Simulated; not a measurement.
# Ca2H2Br, r2SCAN: a self-consistent calculation at fixed positions

Program: an electronic-structure code (development build), plane waves with its own PAW datasets. The cell is a crystal's, with a point defect. It was generated, and needn't be a real material.

## Input

Lengths are in Å, energies in eV and positions fractional. Keys for the starting density, mixing and convergence are left out.

```yaml
crystal:
  lattice:
    - [3.805038, 0.003083, -0.000893]
    - [0.003083, 3.797235, -0.001696]
    - [-0.001831, -0.003478, 7.799217]
  atoms:
    - { symbol: Ca, position: [0.991597, 0.502438, 0.166828] }
    - { symbol: Ca, position: [0.461333, 0.020511, 0.84339] }
    - { symbol: H, position: [0.985976, 0.980951, 0.01895] }
    - { symbol: H, position: [0.475575, 0.461108, 0.992125] }
    - { symbol: Br, position: [0.012177, 0.515304, 0.648026] }
kpoints:
  mp_grid: { grid: [5, 5, 3], shift: [0.0, 0.5, 0.0] }
magnetization:
  spin_polarized: false
scf:
  occupations: { method: fermi_dirac }
  lower_state_search: "off"
hamiltonian:
  pseudopotentials: { kind: paw }
  xc: r2scan
basis:
  ecutwfc: 500
```

## Result

- Free energy: -6472.9245 eV per cell, -1294.5849 eV per atom (its zero depends on the PAW datasets)
- Energy extrapolated to zero smearing: -6472.8854 eV per cell
- Valence electrons: 29
- k-points at the start of the run: 38
- Spin: not polarised

Electrons near each atom are the smooth valence density's integral over a sphere (radii in Å: Ca 1.40, H 0.66, Br 1.40). The spheres may overlap, only waves up to 11 Å⁻¹ are summed, and the values aren't ionic charges.

| Atom | Electrons |
|---|---|
| Ca 1 | 8.39 |
| Ca 2 | 8.44 |
| H 3 | 0.69 |
| H 4 | 0.69 |
| Br 5 | 6.13 |

Long-wave Fourier components of the smooth valence density, as its integral over the cell times exp(-iG·r), in electrons:

| h k l | d, Å | Re | Im |
|---|---|---|---|
| 0 0 1 | 7.799 | 7.64 | 4.58 |
| 0 0 2 | 3.900 | -5.28 | -3.81 |
| 1 0 0 | 3.805 | 4.17 | -1.66 |
| 0 1 0 | 3.797 | -4.02 | -0.47 |
| 1 0 -1 | 3.420 | -4.14 | 6.94 |
| 1 0 1 | 3.419 | -0.60 | -8.06 |
| 0 1 -1 | 3.415 | 1.96 | -8.03 |
| 0 1 1 | 3.413 | 2.91 | 6.61 |
| 1 0 -2 | 2.724 | -2.57 | 12.0 |
| 1 0 2 | 2.723 | -0.10 | -11.3 |
| 0 1 -2 | 2.722 | 0.35 | -11.2 |
| 0 1 2 | 2.719 | 2.20 | 11.3 |
| 1 1 0 | 2.690 | -11.0 | 0.07 |
| 1 -1 0 | 2.686 | -10.6 | -2.33 |

This state isn't known to be the ground state.
